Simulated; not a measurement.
# PbCrF3, HSE06: a self-consistent calculation at fixed positions

Program: an electronic-structure code (development build), plane waves with its own PAW datasets. The cell is a known structure type with other elements put in, at an estimated volume. It was generated, and needn't be a real material.

## Input

Lengths are in Å, energies in eV and positions fractional. Keys for the starting density, mixing and convergence are left out.

```yaml
crystal:
  lattice:
    - [3.97552819, 0.0, 0.0]
    - [0.0, 3.97552819, 0.0]
    - [0.0, 0.0, 4.21624064]
  atoms:
    - { symbol: Pb, position: [0.0, 0.0, 0.0] }
    - { symbol: Cr, position: [0.5, 0.5, 0.5368], spin: 3.0 }
    - { symbol: F, position: [0.5, 0.5, 0.11] }
    - { symbol: F, position: [0.5, 0.0, 0.609] }
    - { symbol: F, position: [0.0, 0.5, 0.609] }
kpoints:
  mp_grid: { grid: [5, 5, 4], shift: [0, 0, 0] }
magnetization:
  spin_polarized: true
scf:
  occupations: { method: methfessel_paxton, width: 0.2637 }
hamiltonian:
  pseudopotentials: { kind: paw }
  xc: hse06
basis:
  ecutwfc: 420
```

## Result

- Free energy: -17711.2178 eV per cell, -3542.2436 eV per atom (its zero depends on the PAW datasets)
- Energy extrapolated to zero smearing: -17711.2180 eV per cell
- Valence electrons: 49
- k-points at the start of the run: 18
- Spin: collinear
- Total spin moment of the cell: about 4.1 μB

Electrons near each atom are the smooth valence density's integral over a sphere (radii in Å: Pb 1.40, Cr 1.40, F 0.96). The spheres may overlap, only waves up to 11 Å⁻¹ are summed, and the values aren't ionic charges. The spin moments are the program's own, from other spheres that don't overlap.

| Atom | Electrons | Spin moment, μB |
|---|---|---|
| Pb 1 | 11.84 | 0.02 |
| Cr 2 | 13.93 | 2.90 |
| F 3 | 6.81 | 0.08 |
| F 4 | 6.79 | 0.02 |
| F 5 | 6.80 | 0.07 |

Long-wave Fourier components of the smooth valence density, as its integral over the cell times exp(-iG·r), in electrons:

| h k l | d, Å | Re | Im |
|---|---|---|---|
| 0 0 1 | 4.216 | -5.80 | 6.36 |
| 0 1 0 | 3.975 | -7.61 | 0.00 |
| 1 0 0 | 3.975 | -7.52 | 0.00 |
| 0 1 1 | 2.893 | 12.0 | 1.30 |
| 0 1 -1 | 2.893 | 12.0 | -1.30 |
| 1 0 1 | 2.893 | 11.9 | 1.33 |
| 1 0 -1 | 2.893 | 11.9 | -1.33 |
| 1 1 0 | 2.811 | 10.7 | 0.00 |
| 1 -1 0 | 2.811 | 10.7 | 0.00 |
| 1 1 1 | 2.339 | 8.68 | -7.07 |
| 1 1 -1 | 2.339 | 8.68 | 7.07 |
| 1 -1 1 | 2.339 | 8.68 | -7.07 |
| 1 -1 -1 | 2.339 | 8.68 | 7.07 |
| 0 0 2 | 2.108 | 13.6 | -15.7 |

This state isn't known to be the ground state. A hybrid can settle in a wrong state on a partly filled d or f shell, so these values are doubtful.
